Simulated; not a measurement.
# Pt6Sr2, PBEsol: a self-consistent calculation at fixed positions

Program: an electronic-structure code (development build), plane waves with its own PAW datasets. The cell is a known structure type with other elements put in, then strained and with its atoms displaced. It was generated, and needn't be a real material.

## Input

Lengths are in Å, energies in eV and positions fractional. Keys for the starting density, mixing and convergence are left out.

```yaml
crystal:
  lattice:
    - [4.440935, 3.506736, -0.039407]
    - [4.43149, -3.494815, -0.020788]
    - [2.218102, 0.016271, -5.05458]
  atoms:
    - { symbol: Pt, position: [0.007959, 0.014386, 0.689631] }
    - { symbol: Pt, position: [0.005628, 0.992366, 0.311384] }
    - { symbol: Sr, position: [0.333304, 0.340619, 0.848354] }
    - { symbol: Sr, position: [0.668, 0.666824, 0.156286] }
    - { symbol: Pt, position: [0.398786, 0.87668, 0.688653] }
    - { symbol: Pt, position: [0.115536, 0.587858, 0.331051] }
    - { symbol: Pt, position: [0.589954, 0.120603, 0.317153] }
    - { symbol: Pt, position: [0.892068, 0.390911, 0.679229] }
kpoints:
  mp_grid: { grid: [4, 4, 4], shift: [0.5, 0.0, 0.5] }
magnetization:
  spin_polarized: false
scf:
  occupations: { method: gaussian, width: 0.157 }
  lower_state_search: "off"
hamiltonian:
  pseudopotentials: { kind: paw }
  xc: pbesol
basis:
  ecutwfc: 420
```

## Result

- Free energy: -81277.0249 eV per cell, -10159.6281 eV per atom (its zero depends on the PAW datasets)
- Energy extrapolated to zero smearing: -81276.9886 eV per cell
- Valence electrons: 128
- k-points at the start of the run: 32
- Spin: not polarised

Electrons near each atom are the smooth valence density's integral over a sphere (radii in Å: Pt 1.40, Sr 1.40). The spheres may overlap, only waves up to 11 Å⁻¹ are summed, and the values aren't ionic charges.

| Atom | Electrons |
|---|---|
| Pt 1 | 18.41 |
| Pt 2 | 17.93 |
| Sr 3 | 8.24 |
| Sr 4 | 8.21 |
| Pt 5 | 17.72 |
| Pt 6 | 17.92 |
| Pt 7 | 17.55 |
| Pt 8 | 18.22 |

Long-wave Fourier components of the smooth valence density, as its integral over the cell times exp(-iG·r), in electrons:

| h k l | d, Å | Re | Im |
|---|---|---|---|
| 1 0 0 | 5.298 | 20.9 | -2.70 |
| 0 1 0 | 5.296 | 19.6 | -1.92 |
| 0 0 1 | 5.039 | -28.1 | 0.52 |
| 1 0 1 | 4.275 | -6.64 | 2.17 |
| 0 1 1 | 4.251 | -4.12 | 1.06 |
| 1 1 1 | 4.071 | 32.2 | 2.01 |
| 1 1 0 | 4.050 | 8.51 | -2.04 |
| 1 -1 0 | 3.501 | -13.2 | 1.26 |
| 0 1 -1 | 3.249 | -15.3 | 0.19 |
| 1 0 -1 | 3.239 | -18.2 | 0.07 |
| 1 -1 1 | 2.882 | 11.8 | -1.07 |
| 1 -1 -1 | 2.868 | 17.8 | 0.32 |
| 2 1 1 | 2.705 | -3.00 | -0.59 |
| 1 2 1 | 2.699 | -1.64 | -0.54 |

This state isn't known to be the ground state.
